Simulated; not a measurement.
# K2Na2S2, r2SCAN: a self-consistent calculation at fixed positions

Program: an electronic-structure code (development build), plane waves with its own PAW datasets. The cell is a known structure type with other elements put in, then strained and with its atoms displaced. It was generated, and needn't be a real material. It carries a charge of +2 e.

## Input

Lengths are in Å, energies in eV and positions fractional. Keys for the starting density, mixing and convergence are left out.

```yaml
crystal:
  lattice:
    - [4.460056, 0.043219, -0.023735]
    - [0.043219, 4.480291, -0.016531]
    - [-0.038206, -0.02661, 7.173803]
  atoms:
    - { symbol: K, position: [0.052664, 0.434523, 0.649504] }
    - { symbol: K, position: [0.485008, 0.950793, 0.3682] }
    - { symbol: Na, position: [0.94578, 0.054548, 0.998242] }
    - { symbol: Na, position: [0.455249, 0.531495, 0.033224] }
    - { symbol: S, position: [0.997615, 0.540244, 0.203795] }
    - { symbol: S, position: [0.490891, 0.967265, 0.798167] }
kpoints:
  mp_grid: { grid: [4, 4, 3], shift: [0.0, 0.5, 0.0] }
magnetization:
  spin_polarized: false
scf:
  occupations: { method: gaussian, width: 0.0382 }
  lower_state_search: "off"
hamiltonian:
  pseudopotentials: { kind: paw }
  xc: r2scan
total_charge: 2
basis:
  ecutwfc: 500
```

## Result

- Free energy: -7886.9256 eV per cell, -1314.4876 eV per atom (its zero depends on the PAW datasets)
- Energy extrapolated to zero smearing: -7886.9177 eV per cell
- Valence electrons: 46
- k-points at the start of the run: 24
- Spin: not polarised

Electrons near each atom are the smooth valence density's integral over a sphere (radii in Å: K 1.40, Na 1.40, S 1.32). The spheres may overlap, only waves up to 11 Å⁻¹ are summed, and the values aren't ionic charges.

| Atom | Electrons |
|---|---|
| K 1 | 7.79 |
| K 2 | 7.80 |
| Na 3 | 8.38 |
| Na 4 | 8.44 |
| S 5 | 5.05 |
| S 6 | 4.99 |

Long-wave Fourier components of the smooth valence density, as the integral over the cell of the density times exp(-iG·r), in electrons:

| h k l | d, Å | Re | Im |
|---|---|---|---|
| 0 0 1 | 7.173 | 9.61 | -1.11 |
| 0 1 0 | 4.480 | -0.03 | 0.27 |
| 1 0 0 | 4.459 | -0.44 | -2.52 |
| 0 1 -1 | 3.812 | -4.52 | 0.00 |
| 1 0 -1 | 3.805 | -0.28 | -1.67 |
| 0 1 1 | 3.787 | 3.08 | -0.80 |
| 1 0 1 | 3.769 | 1.63 | 5.58 |
| 0 0 2 | 3.587 | 5.72 | -2.43 |
| 1 1 0 | 3.191 | -2.12 | -2.03 |
| 1 -1 0 | 3.130 | -3.15 | 11.7 |
| 1 1 -1 | 2.930 | 17.5 | 3.93 |
| 1 1 1 | 2.902 | 17.7 | 0.16 |
| 1 -1 -1 | 2.872 | 17.0 | 4.98 |
| 1 -1 1 | 2.867 | 12.5 | 3.79 |

This state isn't known to be the ground state.
